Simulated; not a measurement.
# Ca2Li2I2, PBE: a self-consistent calculation at fixed positions

Program: an electronic-structure code (development build), plane waves with its own PAW datasets. The cell is a known structure type with other elements put in, then strained and with its atoms displaced. It was generated, and needn't be a real material.

## Input

Lengths are in Å, energies in eV and positions fractional. Keys for the starting density, mixing and convergence are left out.

```yaml
crystal:
  lattice:
    - [4.267718, 0.023235, -0.001437]
    - [0.023235, 4.260131, -0.003104]
    - [-0.003156, -0.006818, 9.401001]
  atoms:
    - { symbol: Ca, position: [0.007813, 0.46651, 0.155959] }
    - { symbol: Ca, position: [0.508399, 0.973161, 0.848857] }
    - { symbol: Li, position: [0.038074, 0.970403, 0.995026] }
    - { symbol: Li, position: [0.441461, 0.536903, 0.010179] }
    - { symbol: I, position: [0.009698, 0.428982, 0.68716] }
    - { symbol: I, position: [0.496341, 0.0134, 0.335455] }
kpoints:
  mp_grid: { grid: [4, 4, 2], shift: [0.5, 0.5, 0.0] }
magnetization:
  spin_polarized: false
scf:
  occupations: { method: methfessel_paxton, width: 0.0644 }
  lower_state_search: "off"
hamiltonian:
  pseudopotentials: { kind: paw }
  xc: pbe
basis:
  ecutwfc: 420
```

## Result

- Free energy: -19068.6207 eV per cell, -3178.1034 eV per atom (its zero depends on the PAW datasets)
- Energy extrapolated to zero smearing: -19068.6204 eV per cell
- Valence electrons: 60
- k-points at the start of the run: 16
- Spin: not polarised

Electrons near each atom are the smooth valence density's integral over a sphere (radii in Å: Ca 1.40, Li 1.40, I 1.40). The spheres may overlap, only waves up to 11 Å⁻¹ are summed, and the values aren't ionic charges.

| Atom | Electrons |
|---|---|
| Ca 1 | 8.50 |
| Ca 2 | 8.52 |
| Li 3 | 2.96 |
| Li 4 | 2.98 |
| I 5 | 15.09 |
| I 6 | 15.08 |

Long-wave Fourier components of the smooth valence density, as its integral over the cell times exp(-iG·r), in electrons:

| h k l | d, Å | Re | Im |
|---|---|---|---|
| 0 0 1 | 9.401 | 1.76 | 0.74 |
| 0 0 2 | 4.700 | -16.1 | 2.29 |
| 1 0 0 | 4.268 | 0.03 | -2.41 |
| 0 1 0 | 4.260 | 1.33 | -6.04 |
| 1 0 -1 | 3.887 | 1.62 | -11.9 |
| 1 0 1 | 3.885 | 1.31 | 10.2 |
| 0 1 -1 | 3.882 | -3.72 | 13.1 |
| 0 1 1 | 3.878 | 0.16 | -6.45 |
| 1 0 -2 | 3.161 | -1.79 | 26.7 |
| 0 1 -2 | 3.159 | 6.48 | -22.3 |
| 1 0 2 | 3.159 | -3.51 | -27.9 |
| 0 1 2 | 3.154 | -2.47 | 31.6 |
| 0 0 3 | 3.134 | 13.0 | -4.08 |
| 1 1 0 | 3.031 | -27.3 | -4.56 |

This state isn't known to be the ground state.
